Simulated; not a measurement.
# Cu5SrZrNi5, r2SCAN: a self-consistent calculation at fixed positions

Program: an electronic-structure code (development build), plane waves with its own PAW datasets. The cell is a stack of two films. It was generated, and needn't be a real material.

## Input

Lengths are in Å, energies in eV and positions fractional. Keys for the starting density, mixing and convergence are left out.

```yaml
crystal:
  lattice:
    - [3.890672, -0.071985, -0.083086]
    - [-0.09091, 5.164558, -0.078667]
    - [-0.19902, -0.149209, 9.738802]
  atoms:
    - { symbol: Cu, position: [0.090569, 0.323954, 0.107453] }
    - { symbol: Cu, position: [0.050908, 0.863886, 0.25872] }
    - { symbol: Sr, position: [0.048475, 0.355114, 0.454271] }
    - { symbol: Cu, position: [0.580416, 0.551423, 0.16451] }
    - { symbol: Cu, position: [0.561527, 0.831041, 0.427353] }
    - { symbol: Cu, position: [0.615526, 0.07328, 0.185931] }
    - { symbol: Zr, position: [0.090369, 0.978592, 0.883049] }
    - { symbol: Ni, position: [0.084927, 0.00632, 0.650577] }
    - { symbol: Ni, position: [0.069625, 0.480218, 0.775891] }
    - { symbol: Ni, position: [0.588121, 0.728765, 0.710627] }
    - { symbol: Ni, position: [0.595124, 0.273019, 0.720852] }
    - { symbol: Ni, position: [0.557622, 0.470985, 0.902798] }
kpoints:
  mp_grid: { grid: [5, 4, 2], shift: [0.5, 0.5, 0.0] }
magnetization:
  spin_polarized: false
scf:
  occupations: { method: fermi_dirac }
  lower_state_search: "off"
hamiltonian:
  pseudopotentials: { kind: paw }
  xc: r2scan
basis:
  ecutwfc: 500
```

## Result

- Free energy: -70129.8489 eV per cell, -5844.1541 eV per atom (its zero depends on the PAW datasets)
- Energy extrapolated to zero smearing: -70129.6989 eV per cell
- Valence electrons: 207
- k-points at the start of the run: 20
- Spin: not polarised

Electrons near each atom are the smooth valence density's integral over a sphere (radii in Å: Cu 1.40, Sr 1.40, Zr 1.40, Ni 1.38). The spheres may overlap, only waves up to 11 Å⁻¹ are summed, and the values aren't ionic charges.

| Atom | Electrons |
|---|---|
| Cu 1 | 18.60 |
| Cu 2 | 18.67 |
| Sr 3 | 8.10 |
| Cu 4 | 18.60 |
| Cu 5 | 18.31 |
| Cu 6 | 18.70 |
| Zr 7 | 9.91 |
| Ni 8 | 17.86 |
| Ni 9 | 18.11 |
| Ni 10 | 17.79 |
| Ni 11 | 18.23 |
| Ni 12 | 17.98 |

Long-wave Fourier components of the smooth valence density, as its integral over the cell times exp(-iG·r), in electrons:

| h k l | d, Å | Re | Im |
|---|---|---|---|
| 0 0 1 | 9.729 | 12.5 | 9.45 |
| 0 1 0 | 5.160 | -4.77 | 0.36 |
| 0 0 2 | 4.864 | -60.0 | -24.4 |
| 0 1 -1 | 4.620 | -39.1 | -4.02 |
| 0 1 1 | 4.500 | -20.1 | -42.2 |
| 1 0 0 | 3.886 | -12.8 | 12.7 |
| 1 0 -1 | 3.663 | -5.35 | -0.47 |
| 0 1 -2 | 3.597 | 16.8 | 2.66 |
| 1 0 1 | 3.557 | 3.09 | -0.81 |
| 0 1 2 | 3.485 | -24.7 | -14.2 |
| 0 0 3 | 3.243 | -23.3 | -24.5 |
| 1 -1 0 | 3.161 | 24.0 | 9.59 |
| 1 0 -2 | 3.101 | -3.09 | -5.38 |
| 1 1 0 | 3.050 | 10.1 | -19.7 |

This state isn't known to be the ground state.
